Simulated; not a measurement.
# Nb2P6Li2, a composed functional +U: a self-consistent calculation at fixed positions

Program: an electronic-structure code (development build), plane waves with its own PAW datasets. The cell is a known structure type with other elements put in, at an estimated volume. It was generated, and needn't be a real material.

## Input

Lengths are in Å, energies in eV and positions fractional. Keys for the starting density, mixing and convergence are left out.

```yaml
crystal:
  lattice:
    - [6.05258398, 0.0, 0.0]
    - [-3.02629199, 5.24169628, 0.0]
    - [-3.02629199, 1.74723243, 5.43153503]
  atoms:
    - { symbol: Nb, position: [6.0e-05, 0.99994, 0.00018] }
    - { symbol: Nb, position: [0.50006, 0.49994, 0.50018] }
    - { symbol: P, position: [0.11231, 0.28041, 0.19026] }
    - { symbol: P, position: [0.71959, 0.64164, 0.19026] }
    - { symbol: P, position: [0.35836, 0.88769, 0.19026] }
    - { symbol: P, position: [0.21959, 0.38769, 0.69026] }
    - { symbol: P, position: [0.85836, 0.78041, 0.69026] }
    - { symbol: P, position: [0.61231, 0.14164, 0.69026] }
    - { symbol: Li, position: [0.2815, 0.7185, 0.8445] }
    - { symbol: Li, position: [0.7815, 0.2185, 0.3445] }
kpoints:
  mp_grid: { grid: [4, 4, 4], shift: [0.0, 0.0, 0.0] }
magnetization:
  spin_polarized: false
scf:
  occupations: { method: fermi_dirac, width: 0.037 }
  lower_state_search: "off"
hamiltonian:
  pseudopotentials: { kind: paw }
  xc: { exchange: r2scan, correlation: pbesol }
  hubbard:
    projectors: all-electron-ortho-atomic
    sites: [{ species: Nb, l: d, u_eff: 2.73 }]
basis:
  ecutwfc: 500
```

## Result

- Free energy: -14112.5440 eV per cell, -1411.2544 eV per atom (its zero depends on the PAW datasets)
- Energy extrapolated to zero smearing: -14112.5299 eV per cell
- Valence electrons: 62
- k-points at the start of the run: 13
- Spin: not polarised

Electrons near each atom are the smooth valence density's integral over a sphere (radii in Å: Nb 1.40, P 1.39, Li 1.40). The spheres may overlap, only waves up to 11 Å⁻¹ are summed, and the values aren't ionic charges.

| Atom | Electrons |
|---|---|
| Nb 1 | 12.06 |
| Nb 2 | 12.06 |
| P 3 | 4.71 |
| P 4 | 4.71 |
| P 5 | 4.71 |
| P 6 | 4.71 |
| P 7 | 4.71 |
| P 8 | 4.71 |
| Li 9 | 2.98 |
| Li 10 | 2.98 |

Eigenvalues of the Hubbard occupation matrices (for one spin):

- Nb 1 4d: 0.36 0.38 0.38 0.53 0.53
- Nb 2 4d: 0.36 0.38 0.38 0.53 0.53

Long-wave Fourier components of the smooth valence density, as its integral over the cell times exp(-iG·r), in electrons:

| h k l | d, Å | Re | Im |
|---|---|---|---|
| 0 1 1 | 4.408 | 17.0 | 2.96 |
| 1 0 -1 | 4.408 | 17.0 | -2.96 |
| 1 -1 0 | 4.408 | 17.0 | 2.96 |
| 0 1 -1 | 3.216 | 15.5 | 3.31 |
| 1 0 1 | 3.216 | 15.5 | -3.31 |
| 1 -1 -2 | 3.216 | 15.5 | 3.31 |
| 1 1 0 | 3.026 | 12.3 | 0.00 |
| 1 -2 -1 | 3.026 | 12.3 | 0.00 |
| 2 -1 -1 | 3.026 | 12.3 | 0.00 |
| 0 0 2 | 2.716 | 4.63 | -2.62 |
| 2 -1 0 | 2.644 | 5.61 | 2.29 |
| 2 -1 -2 | 2.644 | -5.61 | 2.29 |
| 1 1 1 | 2.644 | -5.61 | -2.29 |
| 1 1 -1 | 2.644 | 5.61 | -2.29 |

This state isn't known to be the ground state.
